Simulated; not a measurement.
# RhIr3Mn12H4, r2SCAN: a self-consistent calculation at fixed positions

Program: an electronic-structure code (development build), plane waves with its own PAW datasets. The cell is a crystal's, with a point defect. It was generated, and needn't be a real material.

## Input

Lengths are in Å, energies in eV and positions fractional. Keys for the starting density, mixing and convergence are left out.

```yaml
crystal:
  lattice:
    - [3.934318, 4.144513, -3.887758]
    - [-3.974207, 4.066377, 3.769733]
    - [4.005785, -0.078956, 3.880268]
  atoms:
    - { symbol: Rh, position: [0.031638, 0.00934, 0.990066] }
    - { symbol: Ir, position: [0.514948, 0.493887, 0.984621] }
    - { symbol: Ir, position: [0.757991, 0.267636, 0.480022] }
    - { symbol: Ir, position: [0.255029, 0.75425, 0.48364] }
    - { symbol: Mn, position: [0.348263, 0.098937, 0.77485] }
    - { symbol: Mn, position: [0.847341, 0.599802, 0.743358] }
    - { symbol: Mn, position: [0.130592, 0.3916, 0.230834] }
    - { symbol: Mn, position: [0.650516, 0.900282, 0.211307] }
    - { symbol: Mn, position: [0.012459, 0.012042, 0.477375] }
    - { symbol: Mn, position: [0.528153, 0.508057, 0.44627] }
    - { symbol: Mn, position: [0.759397, 0.255067, 0.028292] }
    - { symbol: Mn, position: [0.243476, 0.726711, 0.986821] }
    - { symbol: Mn, position: [0.332419, 0.088687, 0.23306] }
    - { symbol: Mn, position: [0.866501, 0.652372, 0.262128] }
    - { symbol: Mn, position: [0.116667, 0.364087, 0.783962] }
    - { symbol: Mn, position: [0.642085, 0.854025, 0.749957] }
    - { symbol: H, position: [0.263781, 0.258695, 0.532083] }
    - { symbol: H, position: [0.756212, 0.738725, 0.519763] }
    - { symbol: H, position: [0.489669, 0.978309, 0.991158] }
    - { symbol: H, position: [0.009085, 0.491053, 0.973843] }
kpoints:
  mp_grid: { grid: [3, 3, 3], shift: [0.5, 0.5, 0.0] }
magnetization:
  spin_polarized: false
scf:
  occupations: { method: fermi_dirac, width: 0.0452 }
  lower_state_search: "off"
hamiltonian:
  pseudopotentials: { kind: paw }
  xc: r2scan
basis:
  ecutwfc: 500
```

## Result

- Free energy: -89155.6554 eV per cell, -4457.7828 eV per atom (its zero depends on the PAW datasets)
- Energy extrapolated to zero smearing: -89155.5471 eV per cell
- Valence electrons: 252
- k-points at the start of the run: 14
- Spin: not polarised

Electrons near each atom are the smooth valence density's integral over a sphere (radii in Å: Rh 1.40, Ir 1.40, Mn 1.40, H 0.66). The spheres may overlap, only waves up to 11 Å⁻¹ are summed, and the values aren't ionic charges.

| Atom | Electrons |
|---|---|
| Rh 1 | 16.29 |
| Ir 2 | 15.82 |
| Ir 3 | 15.80 |
| Ir 4 | 15.74 |
| Mn 5 | 14.50 |
| Mn 6 | 14.55 |
| Mn 7 | 14.43 |
| Mn 8 | 14.41 |
| Mn 9 | 14.40 |
| Mn 10 | 14.46 |
| Mn 11 | 14.43 |
| Mn 12 | 14.45 |
| Mn 13 | 14.54 |
| Mn 14 | 14.52 |
| Mn 15 | 14.59 |
| Mn 16 | 14.39 |
| H 17 | 0.62 |
| H 18 | 0.72 |
| H 19 | 0.66 |
| H 20 | 0.72 |

Long-wave Fourier components of the smooth valence density, as its integral over the cell times exp(-iG·r), in electrons:

| h k l | d, Å | Re | Im |
|---|---|---|---|
| 1 0 0 | 6.625 | 7.05 | 0.54 |
| 0 1 0 | 6.534 | -0.06 | 2.20 |
| 0 0 1 | 5.572 | 10.6 | -7.93 |
| 1 -1 0 | 5.501 | 6.25 | -4.71 |
| 0 1 -1 | 4.330 | 3.30 | -2.94 |
| 1 0 -1 | 4.271 | -2.63 | -6.60 |
| 1 0 1 | 4.258 | 0.87 | -7.48 |
| 0 1 1 | 4.155 | 0.90 | -7.13 |
| 1 1 0 | 4.104 | 1.81 | -18.9 |
| 1 -1 1 | 3.980 | -0.23 | 7.03 |
| 1 -1 -1 | 3.853 | -0.53 | 4.39 |
| 2 -1 0 | 3.366 | -2.94 | 6.12 |
| 1 1 -1 | 3.350 | -14.7 | 11.6 |
| 1 -2 0 | 3.330 | 2.73 | -5.52 |

This state isn't known to be the ground state.
